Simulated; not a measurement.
# Zn6Ge3La2, PBE: a self-consistent calculation at fixed positions

Program: an electronic-structure code (development build), plane waves with its own PAW datasets. The cell is strained, with displaced atoms. It was generated, and needn't be a real material.

## Input

Lengths are in Å, energies in eV and positions fractional. Keys for the starting density, mixing and convergence are left out.

```yaml
crystal:
  lattice:
    - [7.685566, 0.028314, 0.175668]
    - [-3.818262, 6.677371, -0.116406]
    - [0.094561, -0.017759, 3.974287]
  atoms:
    - { symbol: Zn, position: [0.237143, 0.02308, 0.005154] }
    - { symbol: Zn, position: [0.837812, 0.80866, 0.953815] }
    - { symbol: Zn, position: [0.013437, 0.183152, 0.040479] }
    - { symbol: Ge, position: [0.37148, 0.990934, 0.523968] }
    - { symbol: Ge, position: [0.583703, 0.592456, 0.514788] }
    - { symbol: Ge, position: [0.025796, 0.368191, 0.47153] }
    - { symbol: La, position: [0.262086, 0.624309, 0.946935] }
    - { symbol: La, position: [0.655332, 0.327265, 0.08144] }
    - { symbol: Zn, position: [0.71454, 0.96298, 0.44627] }
    - { symbol: Zn, position: [0.299744, 0.320881, 0.50178] }
    - { symbol: Zn, position: [0.023599, 0.721468, 0.56472] }
kpoints:
  mp_grid: { grid: [3, 3, 5], shift: [0.5, 0.5, 0.5] }
magnetization:
  spin_polarized: false
scf:
  occupations: { method: fermi_dirac }
  lower_state_search: "off"
hamiltonian:
  pseudopotentials: { kind: paw }
  xc: pbe
basis:
  ecutwfc: 420
```

## Result

- Free energy: -45300.2404 eV per cell, -4118.2037 eV per atom (its zero depends on the PAW datasets)
- Energy extrapolated to zero smearing: -45300.1994 eV per cell
- Valence electrons: 136
- k-points at the start of the run: 23
- Spin: not polarised

Electrons near each atom are the smooth valence density's integral over a sphere (radii in Å: Zn 1.40, Ge 1.40, La 1.40). The spheres may overlap, only waves up to 11 Å⁻¹ are summed, and the values aren't ionic charges.

| Atom | Electrons |
|---|---|
| Zn 1 | 11.70 |
| Zn 2 | 11.42 |
| Zn 3 | 11.71 |
| Ge 4 | 13.32 |
| Ge 5 | 13.30 |
| Ge 6 | 13.49 |
| La 7 | 8.42 |
| La 8 | 8.27 |
| Zn 9 | 11.23 |
| Zn 10 | 11.68 |
| Zn 11 | 11.41 |

Long-wave Fourier components of the smooth valence density, as its integral over the cell times exp(-iG·r), in electrons:

| h k l | d, Å | Re | Im |
|---|---|---|---|
| 0 1 0 | 6.691 | 6.47 | -1.17 |
| 1 0 0 | 6.683 | 9.85 | -10.3 |
| 1 -1 0 | 6.638 | 12.8 | 0.60 |
| 0 0 1 | 3.971 | -21.6 | 0.53 |
| 1 1 0 | 3.870 | -15.4 | -6.90 |
| 1 -2 0 | 3.844 | -20.3 | -13.6 |
| 2 -1 0 | 3.840 | -16.5 | 22.4 |
| 1 -1 1 | 3.477 | 13.9 | -5.80 |
| 1 0 1 | 3.469 | 18.7 | 2.70 |
| 0 1 -1 | 3.429 | 25.3 | -0.51 |
| 0 1 1 | 3.401 | 0.26 | -4.32 |
| 1 0 -1 | 3.361 | 8.94 | 1.24 |
| 0 2 0 | 3.346 | 0.92 | 5.71 |
| 1 -1 -1 | 3.342 | -1.43 | -8.05 |

This state isn't known to be the ground state.
